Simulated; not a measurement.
# BaTiO3, r2SCAN +U: a self-consistent calculation at fixed positions

Program: an electronic-structure code (development build), plane waves with its own PAW datasets. The cell is strained, with displaced atoms. It was generated, and needn't be a real material.

## Input

Lengths are in Å, energies in eV and positions fractional. Keys for the starting density, mixing and convergence are left out.

```yaml
crystal:
  lattice:
    - [3.999123, 0.020935, -0.025102]
    - [0.020935, 3.970119, -0.060244]
    - [-0.025102, -0.060244, 4.00951]
  atoms:
    - { symbol: Ba, position: [0.011214, 0.011517, 0.005045] }
    - { symbol: Ti, position: [0.509423, 0.499462, 0.520358] }
    - { symbol: O, position: [0.50066, 0.492486, 0.001034] }
    - { symbol: O, position: [0.983445, 0.497726, 0.492971] }
    - { symbol: O, position: [0.468875, 0.992258, 0.4965] }
kpoints:
  mp_grid: { grid: [5, 5, 5], shift: [0.0, 0.5, 0.5] }
magnetization:
  spin_polarized: false
scf:
  occupations: { method: gaussian, width: 0.0934 }
  lower_state_search: "off"
hamiltonian:
  pseudopotentials: { kind: paw }
  xc: r2scan
  hubbard: { projectors: atomic, sites: [{ species: Ti, l: d, u_eff: 3.8 }] }
basis:
  ecutwfc: 500
```

## Result

- Free energy: -10179.4565 eV per cell, -2035.8913 eV per atom (its zero depends on the PAW datasets)
- Energy extrapolated to zero smearing: -10179.4565 eV per cell
- Valence electrons: 40
- k-points at the start of the run: 63
- Spin: not polarised

Electrons near each atom are the smooth valence density's integral over a sphere (radii in Å: Ba 1.40, Ti 1.40, O 0.95). The spheres may overlap, only waves up to 11 Å⁻¹ are summed, and the values aren't ionic charges.

| Atom | Electrons |
|---|---|
| Ba 1 | 7.45 |
| Ti 2 | 11.67 |
| O 3 | 5.76 |
| O 4 | 5.77 |
| O 5 | 5.76 |

Eigenvalues of the Hubbard occupation matrices (for one spin):

- Ti 2 3d: 0.28 0.28 0.28 0.47 0.48

Long-wave Fourier components of the smooth valence density, as its integral over the cell times exp(-iG·r), in electrons:

| h k l | d, Å | Re | Im |
|---|---|---|---|
| 0 0 1 | 4.008 | -8.41 | 0.56 |
| 1 0 0 | 3.999 | -8.41 | -0.30 |
| 0 1 0 | 3.969 | -8.49 | -0.47 |
| 0 1 -1 | 2.863 | 5.47 | 0.29 |
| 1 0 -1 | 2.848 | 5.41 | 0.83 |
| 1 1 0 | 2.831 | 5.55 | -2.23 |
| 1 0 1 | 2.813 | 5.20 | -1.25 |
| 1 -1 0 | 2.803 | 5.39 | -1.68 |
| 0 1 1 | 2.779 | 5.22 | -1.38 |
| 1 1 -1 | 2.346 | 7.26 | 0.68 |
| 1 -1 1 | 2.311 | 7.17 | 1.93 |
| 1 -1 -1 | 2.283 | 6.98 | 0.15 |
| 1 1 1 | 2.280 | 6.88 | 2.43 |
| 0 0 2 | 2.004 | 14.7 | -0.88 |

This state isn't known to be the ground state.
